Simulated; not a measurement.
# Ni2F12Pt2, PBE +U: a self-consistent calculation at fixed positions

Program: an electronic-structure code (development build), plane waves with its own PAW datasets. The cell matches entry 1536617 of the Crystallography Open Database, at 1.010 times its volume per atom.

## Input

Lengths are in Å, energies in eV and positions fractional. Keys for the starting density, mixing and convergence are left out.

```yaml
crystal:
  lattice:
    - [0.0, 2.85550755, 9.14937387]
    - [4.94587864, 0.0, 0.0]
    - [0.0, -2.85550755, 4.57468694]
  atoms:
    - { symbol: Ni, position: [0.0, 0.5, 0.5] }
    - { symbol: Ni, position: [0.5, 0.0, 0.5] }
    - { symbol: F, position: [0.4345, 0.8075, 0.882] }
    - { symbol: F, position: [0.9345, 0.3075, 0.882] }
    - { symbol: F, position: [0.062, 0.82, 0.627] }
    - { symbol: F, position: [0.562, 0.32, 0.627] }
    - { symbol: F, position: [0.2545, 0.3725, 0.242] }
    - { symbol: F, position: [0.7545, 0.8725, 0.242] }
    - { symbol: F, position: [0.0655, 0.6925, 0.118] }
    - { symbol: F, position: [0.5655, 0.1925, 0.118] }
    - { symbol: F, position: [0.438, 0.68, 0.373] }
    - { symbol: F, position: [0.938, 0.18, 0.373] }
    - { symbol: F, position: [0.2455, 0.1275, 0.758] }
    - { symbol: F, position: [0.7455, 0.6275, 0.758] }
    - { symbol: Pt, position: [0.0, 0.0, 0.0] }
    - { symbol: Pt, position: [0.5, 0.5, 0.0] }
kpoints:
  mp_grid: { grid: [3, 4, 5], shift: [0.0, 0.5, 0.5] }
magnetization:
  spin_polarized: true
scf:
  occupations: { method: methfessel_paxton, width: 0.0166 }
hamiltonian:
  pseudopotentials: { kind: paw }
  xc: pbe
  hubbard:
    projectors: all-electron-ortho-atomic
    sites: [{ species: Ni, l: d, u_eff: 2.13 }]
basis:
  ecutwfc: 420
```

## Result

- Free energy: -46415.0735 eV per cell, -2900.9421 eV per atom (its zero depends on the PAW datasets)
- Energy extrapolated to zero smearing: -46415.0735 eV per cell
- Valence electrons: 156
- k-points at the start of the run: 30
- Spin: collinear
- Total spin moment of the cell: about 4.0 μB

Electrons near each atom are the smooth valence density's integral over a sphere (radii in Å: Ni 1.38, F 0.96, Pt 1.40). The spheres may overlap, only waves up to 11 Å⁻¹ are summed, and the values aren't ionic charges. The spin moments are the program's own, from other spheres that don't overlap.

| Atom | Electrons | Spin moment, μB |
|---|---|---|
| Ni 1 | 17.82 | 1.66 |
| Ni 2 | 17.82 | 1.66 |
| F 3 | 6.76 | 0.04 |
| F 4 | 6.76 | 0.04 |
| F 5 | 6.76 | 0.04 |
| F 6 | 6.76 | 0.04 |
| F 7 | 6.76 | 0.04 |
| F 8 | 6.76 | 0.04 |
| F 9 | 6.76 | 0.04 |
| F 10 | 6.76 | 0.04 |
| F 11 | 6.76 | 0.04 |
| F 12 | 6.76 | 0.04 |
| F 13 | 6.76 | 0.04 |
| F 14 | 6.76 | 0.04 |
| Pt 15 | 17.89 | 0.04 |
| Pt 16 | 17.89 | 0.04 |

Long-wave Fourier components of the smooth valence density, as its integral over the cell times exp(-iG·r), in electrons:

| h k l | d, Å | Re | Im |
|---|---|---|---|
| 2 0 1 | 4.575 | -2.68 | 0.00 |
| 0 0 1 | 4.089 | -1.55 | 0.00 |
| 1 1 0 | 4.089 | -1.55 | 0.00 |
| 1 -1 0 | 4.089 | -1.55 | 0.00 |
| 2 0 0 | 3.634 | 62.4 | 0.00 |
| 1 1 1 | 3.634 | 62.4 | 0.00 |
| 1 -1 1 | 3.634 | 62.4 | 0.00 |
| 2 0 2 | 2.678 | 36.3 | 0.00 |
| 3 1 1 | 2.678 | 36.3 | 0.00 |
| 3 -1 1 | 2.678 | 36.3 | 0.00 |
| 1 1 -1 | 2.473 | 14.4 | 0.00 |
| 1 -1 -1 | 2.473 | 14.4 | 0.00 |
| 0 2 0 | 2.473 | 14.4 | 0.00 |
| 4 0 1 | 2.311 | -8.82 | 0.00 |

This state isn't known to be the ground state.
